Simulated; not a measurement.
# La6Ni2O2, r2SCAN: a self-consistent calculation at fixed positions

Program: an electronic-structure code (development build), plane waves with its own PAW datasets. The cell is a known structure type with other elements put in, at an estimated volume. It was generated, and needn't be a real material.

## Input

Lengths are in Å, energies in eV and positions fractional. Keys for the starting density, mixing and convergence are left out.

```yaml
crystal:
  lattice:
    - [0.0, 7.15826824, 0.0]
    - [7.15826824, 0.0, 0.0]
    - [3.57913462, 3.57913462, -5.06189205]
  atoms:
    - { symbol: La, position: [0.25, 0.22778, 0.5] }
    - { symbol: La, position: [0.75, 0.77222, 0.5] }
    - { symbol: La, position: [0.26133, 0.26133, 0.97734] }
    - { symbol: La, position: [0.23867, 0.73867, 0.02266] }
    - { symbol: La, position: [0.73867, 0.73867, 0.02266] }
    - { symbol: La, position: [0.76133, 0.26133, 0.97734] }
    - { symbol: Ni, position: [0.25, 0.7501, 0.5] }
    - { symbol: Ni, position: [0.75, 0.2499, 0.5] }
    - { symbol: O, position: [0.0, 0.0, 0.0] }
    - { symbol: O, position: [0.5, 0.5, 0.0] }
kpoints:
  mp_grid: { grid: [3, 3, 4], shift: [0.0, 0.0, 0.0] }
magnetization:
  spin_polarized: false
scf:
  occupations: { method: fermi_dirac }
  lower_state_search: "off"
hamiltonian:
  pseudopotentials: { kind: paw }
  xc: r2scan
basis:
  ecutwfc: 500
```

## Result

- Free energy: -50421.4283 eV per cell, -5042.1428 eV per atom (its zero depends on the PAW datasets)
- Energy extrapolated to zero smearing: -50421.2329 eV per cell
- Valence electrons: 114
- k-points at the start of the run: 19
- Spin: not polarised

Electrons near each atom are the smooth valence density's integral over a sphere (radii in Å: La 1.40, Ni 1.38, O 0.95). The spheres may overlap, only waves up to 11 Å⁻¹ are summed, and the values aren't ionic charges.

| Atom | Electrons |
|---|---|
| La 1 | 8.24 |
| La 2 | 8.24 |
| La 3 | 8.24 |
| La 4 | 8.24 |
| La 5 | 8.24 |
| La 6 | 8.24 |
| Ni 7 | 17.15 |
| Ni 8 | 17.15 |
| O 9 | 5.72 |
| O 10 | 5.72 |

Long-wave Fourier components of the smooth valence density, as its integral over the cell times exp(-iG·r), in electrons:

| h k l | d, Å | Re | Im |
|---|---|---|---|
| 0 1 0 | 5.845 | -0.03 | 0.00 |
| 0 1 1 | 5.845 | 0.03 | 0.00 |
| 0 0 1 | 5.062 | -7.42 | 0.00 |
| 1 1 1 | 5.062 | -7.26 | 0.00 |
| 1 -1 0 | 5.062 | -7.25 | 0.00 |
| 1 1 0 | 3.579 | 29.1 | 0.00 |
| 1 1 2 | 3.579 | 29.1 | 0.00 |
| 1 -1 1 | 3.579 | 29.1 | 0.00 |
| 1 -1 -1 | 3.579 | 29.1 | 0.00 |
| 0 2 1 | 3.579 | 28.6 | 0.00 |
| 2 0 1 | 3.579 | 29.0 | 0.00 |
| 0 1 2 | 3.052 | 4.57 | 0.00 |
| 0 1 -1 | 3.052 | -4.57 | 0.00 |
| 1 2 1 | 3.052 | 2.19 | 0.00 |

This state isn't known to be the ground state.
